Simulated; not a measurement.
# In2Tb4, a composed functional: a self-consistent calculation at fixed positions

Program: an electronic-structure code (development build), plane waves with its own PAW datasets. The cell matches entry 1539393 of the Crystallography Open Database, at 1.018 times its volume per atom.

## Input

Lengths are in Å, energies in eV and positions fractional. Keys for the starting density, mixing and convergence are left out.

```yaml
crystal:
  lattice:
    - [5.39267584, 0.0, 0.0]
    - [-2.69633792, 4.67019813, 0.0]
    - [0.0, 0.0, 6.75090576]
  atoms:
    - { symbol: In, position: [0.3333, 0.6667, 0.25] }
    - { symbol: In, position: [0.6666, 0.3333, 0.75] }
    - { symbol: Tb, position: [0.3333, 0.6667, 0.75] }
    - { symbol: Tb, position: [0.6666, 0.3333, 0.25] }
    - { symbol: Tb, position: [0.0, 0.0, 0.0] }
    - { symbol: Tb, position: [0.0, 0.0, 0.5] }
kpoints:
  mp_grid: { grid: [4, 4, 3], shift: [0.0, 0.0, 0.0] }
magnetization:
  spin_polarized: false
scf:
  occupations: { method: gaussian, width: 0.2647 }
  lower_state_search: "off"
hamiltonian:
  pseudopotentials: { kind: paw }
  xc:
    exchange: { pbe: { weight: 1.0, kappa: 1.283, mu: 0.2349 } }
    correlation: pbe
basis:
  ecutwfc: 420
```

## Result

- Free energy: -51103.7636 eV per cell, -8517.2939 eV per atom (its zero depends on the PAW datasets)
- Energy extrapolated to zero smearing: -51102.0331 eV per cell
- Valence electrons: 102
- k-points at the start of the run: 14
- Spin: not polarised

Electrons near each atom are the smooth valence density's integral over a sphere (radii in Å: In 1.40, Tb 1.40). The spheres may overlap, only waves up to 11 Å⁻¹ are summed, and the values aren't ionic charges.

| Atom | Electrons |
|---|---|
| In 1 | 11.57 |
| In 2 | 11.57 |
| Tb 3 | 16.90 |
| Tb 4 | 16.90 |
| Tb 5 | 16.88 |
| Tb 6 | 16.88 |

Long-wave Fourier components of the smooth valence density, as its integral over the cell times exp(-iG·r), in electrons:

| h k l | d, Å | Re | Im |
|---|---|---|---|
| 0 1 0 | 4.670 | 4.82 | 0.00 |
| 1 0 0 | 4.670 | 4.81 | -0.01 |
| 1 -1 0 | 4.670 | 4.81 | -0.01 |
| 0 1 1 | 3.841 | -7.76 | 0.00 |
| 0 1 -1 | 3.841 | 7.76 | 0.00 |
| 1 0 1 | 3.841 | 7.76 | 0.00 |
| 1 0 -1 | 3.841 | -7.76 | 0.00 |
| 1 -1 1 | 3.841 | -7.76 | 0.00 |
| 1 -1 -1 | 3.841 | 7.76 | 0.00 |
| 0 0 2 | 3.376 | -16.8 | 0.00 |
| 0 1 2 | 2.736 | 39.3 | 0.00 |
| 0 1 -2 | 2.736 | 39.3 | 0.00 |
| 1 0 2 | 2.736 | 39.3 | 0.01 |
| 1 0 -2 | 2.736 | 39.3 | 0.01 |

This state isn't known to be the ground state.
